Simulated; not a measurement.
# Mn3Rh3Sb3, r2SCAN: a self-consistent calculation at fixed positions

Program: an electronic-structure code (development build), plane waves with its own PAW datasets. The cell is a known structure type with other elements put in, at an estimated volume. It was generated, and needn't be a real material.

## Input

Lengths are in Å, energies in eV and positions fractional. Keys for the starting density, mixing and convergence are left out.

```yaml
crystal:
  lattice:
    - [6.846471, 0.0, 0.0]
    - [-3.423235, 5.929221, 0.0]
    - [0.0, 0.0, 3.922831]
  atoms:
    - { symbol: Mn, position: [0.58, 0.0, 0.5] }
    - { symbol: Mn, position: [0.42, 0.42, 0.5] }
    - { symbol: Mn, position: [0.0, 0.58, 0.5] }
    - { symbol: Rh, position: [0.255, 0.0, 0.0] }
    - { symbol: Rh, position: [0.745, 0.745, 0.0] }
    - { symbol: Rh, position: [0.0, 0.255, 0.0] }
    - { symbol: Sb, position: [0.0, 0.0, 0.5] }
    - { symbol: Sb, position: [0.3333, 0.6667, 0.0] }
    - { symbol: Sb, position: [0.6667, 0.3333, 0.0] }
kpoints:
  mp_grid: { grid: [3, 3, 5], shift: [0.0, 0.0, 0.5] }
magnetization:
  spin_polarized: false
scf:
  occupations: { method: gaussian, width: 0.0563 }
  lower_state_search: "off"
hamiltonian:
  pseudopotentials: { kind: paw }
  xc: r2scan
basis:
  ecutwfc: 500
```

## Result

- Free energy: -50450.4454 eV per cell, -5605.6050 eV per atom (its zero depends on the PAW datasets)
- Energy extrapolated to zero smearing: -50450.4351 eV per cell
- Valence electrons: 141
- k-points at the start of the run: 12
- Spin: not polarised

Electrons near each atom are the smooth valence density's integral over a sphere (radii in Å: Mn 1.40, Rh 1.40, Sb 1.40). The spheres may overlap, only waves up to 11 Å⁻¹ are summed, and the values aren't ionic charges.

| Atom | Electrons |
|---|---|
| Mn 1 | 14.13 |
| Mn 2 | 14.13 |
| Mn 3 | 14.13 |
| Rh 4 | 16.38 |
| Rh 5 | 16.38 |
| Rh 6 | 16.38 |
| Sb 7 | 13.38 |
| Sb 8 | 13.32 |
| Sb 9 | 13.32 |

Long-wave Fourier components of the smooth valence density, as its integral over the cell times exp(-iG·r), in electrons:

| h k l | d, Å | Re | Im |
|---|---|---|---|
| 0 1 0 | 5.929 | 3.90 | 0.00 |
| 1 0 0 | 5.929 | 3.90 | 0.00 |
| 1 -1 0 | 5.929 | 3.89 | 0.00 |
| 0 0 1 | 3.923 | 13.6 | 0.00 |
| 1 1 0 | 3.423 | 3.09 | -4.27 |
| 1 -2 0 | 3.423 | 3.09 | -4.27 |
| 2 -1 0 | 3.423 | 3.09 | 4.27 |
| 0 2 0 | 2.965 | 10.7 | 0.00 |
| 2 0 0 | 2.965 | 10.7 | 0.00 |
| 2 -2 0 | 2.965 | 10.7 | 0.00 |
| 1 1 1 | 2.579 | 9.24 | -36.0 |
| 1 1 -1 | 2.579 | 9.24 | -36.0 |
| 1 -2 1 | 2.579 | 9.24 | -36.0 |
| 1 -2 -1 | 2.579 | 9.24 | -36.0 |

This state isn't known to be the ground state.
